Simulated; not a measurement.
# Se4GaSnCd, a composed functional: a self-consistent calculation at fixed positions

Program: an electronic-structure code (development build), plane waves with its own PAW datasets. The cell is a crystal's, with a point defect. It was generated, and needn't be a real material.

## Input

Lengths are in Å, energies in eV and positions fractional. Keys for the starting density, mixing and convergence are left out.

```yaml
crystal:
  lattice:
    - [0.022177, 5.981189, 0.037432]
    - [5.742969, 0.022177, -0.040782]
    - [2.920671, 2.966715, -5.600611]
  atoms:
    - { symbol: Se, position: [0.403125, 0.405936, 0.749124] }
    - { symbol: Se, position: [0.61562, 0.180689, 0.246612] }
    - { symbol: Se, position: [0.840202, 0.914085, 0.710643] }
    - { symbol: Se, position: [0.129754, 0.605085, 0.270291] }
    - { symbol: Ga, position: [0.755684, 0.220315, 0.505916] }
    - { symbol: Sn, position: [0.497923, 0.497799, 0.992039] }
    - { symbol: Cd, position: [0.983885, 0.006962, 0.011457] }
kpoints:
  mp_grid: { grid: [4, 4, 3], shift: [0.0, 0.0, 0.0] }
magnetization:
  spin_polarized: false
scf:
  occupations: { method: fermi_dirac }
  lower_state_search: "off"
hamiltonian:
  pseudopotentials: { kind: paw }
  xc: { exchange: r2scan, correlation: pbesol }
basis:
  ecutwfc: 500
```

## Result

- Free energy: -40056.6981 eV per cell, -5722.3854 eV per atom (its zero depends on the PAW datasets)
- Energy extrapolated to zero smearing: -40056.6428 eV per cell
- Valence electrons: 111
- k-points at the start of the run: 26
- Spin: not polarised

Electrons near each atom are the smooth valence density's integral over a sphere (radii in Å: Se 1.40, Ga 1.40, Sn 1.40, Cd 1.40). The spheres may overlap, only waves up to 11 Å⁻¹ are summed, and the values aren't ionic charges.

| Atom | Electrons |
|---|---|
| Se 1 | 15.29 |
| Se 2 | 15.34 |
| Se 3 | 15.54 |
| Se 4 | 15.12 |
| Ga 5 | 12.62 |
| Sn 6 | 12.66 |
| Cd 7 | 18.67 |

Long-wave Fourier components of the smooth valence density, as its integral over the cell times exp(-iG·r), in electrons:

| h k l | d, Å | Re | Im |
|---|---|---|---|
| 0 0 1 | 5.598 | 12.5 | -0.57 |
| 1 0 0 | 5.303 | 1.46 | 15.6 |
| 1 0 1 | 5.248 | -2.29 | -15.9 |
| 0 1 1 | 5.139 | -0.40 | 10.2 |
| 0 1 0 | 5.081 | 3.26 | -16.3 |
| 1 1 1 | 4.158 | 16.2 | -2.65 |
| 1 -1 0 | 4.126 | 15.4 | 7.47 |
| 1 -1 -1 | 3.352 | 39.0 | -44.7 |
| 1 1 2 | 3.340 | 29.0 | -43.7 |
| 1 1 0 | 3.336 | 39.3 | 47.8 |
| 1 -1 1 | 3.292 | 22.5 | 41.0 |
| 1 0 -1 | 3.184 | 6.13 | -4.95 |
| 0 1 2 | 3.150 | 11.6 | -14.9 |
| 1 0 2 | 3.148 | 18.3 | 5.49 |

This state isn't known to be the ground state.
